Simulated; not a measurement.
# Pb4Br8, PBE: a self-consistent calculation at fixed positions

Program: an electronic-structure code (development build), plane waves with its own PAW datasets. The cell is disordered. It was generated, and needn't be a real material.

## Input

Lengths are in Å, energies in eV and positions fractional. Keys for the starting density, mixing and convergence are left out.

```yaml
crystal:
  lattice:
    - [8.550673, -1.379022, 0.045424]
    - [-0.010289, 7.407252, -0.040875]
    - [0.505883, -0.851953, 6.467206]
  atoms:
    - { symbol: Pb, position: [0.523653, 0.339495, 0.620726] }
    - { symbol: Pb, position: [0.797448, 0.363375, 0.187449] }
    - { symbol: Pb, position: [0.638927, 0.825205, 0.318826] }
    - { symbol: Pb, position: [0.842735, 0.123459, 0.689852] }
    - { symbol: Br, position: [0.257646, 0.85374, 0.327947] }
    - { symbol: Br, position: [0.17697, 0.258514, 0.428786] }
    - { symbol: Br, position: [0.928669, 0.699326, 0.542631] }
    - { symbol: Br, position: [0.983606, 0.9988, 0.097621] }
    - { symbol: Br, position: [0.576157, 0.778778, 0.822185] }
    - { symbol: Br, position: [0.222428, 0.797665, 0.799468] }
    - { symbol: Br, position: [0.137988, 0.391896, 0.904731] }
    - { symbol: Br, position: [0.440628, 0.433067, 0.127009] }
kpoints:
  mp_grid: { grid: [2, 3, 3], shift: [0.0, 0.0, 0.5] }
magnetization:
  spin_polarized: false
scf:
  occupations: { method: fermi_dirac }
  lower_state_search: "off"
hamiltonian:
  pseudopotentials: { kind: paw }
  xc: pbe
basis:
  ecutwfc: 420
```

## Result

- Free energy: -69892.4033 eV per cell, -5824.3669 eV per atom (its zero depends on the PAW datasets)
- Energy extrapolated to zero smearing: -69892.2289 eV per cell
- Valence electrons: 112
- k-points at the start of the run: 10
- Spin: not polarised

Electrons near each atom are the smooth valence density's integral over a sphere (radii in Å: Pb 1.40, Br 1.40). The spheres may overlap, only waves up to 11 Å⁻¹ are summed, and the values aren't ionic charges.

| Atom | Electrons |
|---|---|
| Pb 1 | 11.73 |
| Pb 2 | 11.78 |
| Pb 3 | 11.74 |
| Pb 4 | 11.78 |
| Br 5 | 5.88 |
| Br 6 | 5.93 |
| Br 7 | 5.93 |
| Br 8 | 5.93 |
| Br 9 | 5.98 |
| Br 10 | 5.85 |
| Br 11 | 5.93 |
| Br 12 | 5.94 |

Long-wave Fourier components of the smooth valence density, as the integral over the cell of the density times exp(-iG·r), in electrons:

| h k l | d, Å | Re | Im |
|---|---|---|---|
| 1 0 0 | 8.520 | -1.65 | 15.0 |
| 0 1 0 | 7.257 | -0.06 | -7.10 |
| 0 0 1 | 6.460 | -8.92 | -2.13 |
| 1 -1 0 | 5.982 | 5.07 | 9.45 |
| 1 0 1 | 5.364 | 9.40 | -3.11 |
| 1 1 0 | 5.158 | 14.0 | -2.35 |
| 0 1 -1 | 5.146 | -10.1 | -2.77 |
| 1 0 -1 | 4.955 | 0.80 | -5.27 |
| 1 -1 1 | 4.782 | -6.63 | 5.84 |
| 0 1 1 | 4.558 | 1.10 | 2.39 |
| 2 0 0 | 4.260 | -3.56 | -3.27 |
| 1 1 -1 | 4.105 | 19.7 | -16.0 |
| 1 -1 -1 | 4.080 | -0.71 | 6.95 |
| 1 1 1 | 3.961 | -9.27 | 2.31 |

This state isn't known to be the ground state.
